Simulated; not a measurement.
# Nb, a composed functional: a self-consistent calculation at fixed positions

Program: an electronic-structure code (development build), plane waves with its own PAW datasets. The cell is a known structure type with other elements put in, at an estimated volume. It was generated, and needn't be a real material.

## Input

Lengths are in Å, energies in eV and positions fractional. Keys for the starting density, mixing and convergence are left out.

```yaml
crystal:
  lattice:
    - [-1.590859, 1.590859, 1.590859]
    - [1.590859, -1.590859, 1.590859]
    - [1.590859, 1.590859, -1.590859]
  atoms:
    - { symbol: Nb, position: [0.0, 0.0, 0.0] }
kpoints:
  mp_grid: { grid: [8, 8, 8], shift: [0.5, 0.5, 0.5] }
magnetization:
  spin_polarized: false
scf:
  occupations: { method: cold, width: 0.1229 }
  lower_state_search: "off"
hamiltonian:
  pseudopotentials: { kind: paw }
  xc:
    exchange: { pbe: { weight: 1.0, kappa: 0.823, mu: 0.156 } }
    correlation: pbe
basis:
  ecutwfc: 420
```

## Result

- Free energy: -4510.2815 eV per cell, -4510.2815 eV per atom (its zero depends on the PAW datasets)
- Energy extrapolated to zero smearing: -4510.2818 eV per cell
- Valence electrons: 13
- k-points at the start of the run: 26
- Spin: not polarised

Electrons near each atom are the smooth valence density's integral over a sphere (radii in Å: Nb 1.40). The spheres may overlap, only waves up to 11 Å⁻¹ are summed, and the values aren't ionic charges.

| Atom | Electrons |
|---|---|
| Nb 1 | 11.79 |

Long-wave Fourier components of the smooth valence density, as its integral over the cell times exp(-iG·r), in electrons:

| h k l | d, Å | Re | Im |
|---|---|---|---|
| 1 0 -1 | 2.250 | 4.57 | 0.00 |
| 1 -1 0 | 2.250 | 4.57 | 0.00 |
| 0 0 1 | 2.250 | 4.57 | 0.00 |
| 0 1 0 | 2.250 | 4.57 | 0.00 |
| 0 1 -1 | 2.250 | 4.57 | 0.00 |
| 1 0 0 | 2.250 | 4.57 | 0.00 |
| 1 -1 -1 | 1.591 | 2.13 | 0.00 |
| 1 1 -1 | 1.591 | 2.13 | 0.00 |
| 1 -1 1 | 1.591 | 2.13 | 0.00 |
| 2 -1 -1 | 1.299 | 1.00 | 0.00 |
| 0 1 1 | 1.299 | 1.00 | 0.00 |
| 0 1 -2 | 1.299 | 1.00 | 0.00 |
| 0 2 -1 | 1.299 | 1.00 | 0.00 |
| 1 0 1 | 1.299 | 1.00 | 0.00 |

This state isn't known to be the ground state.
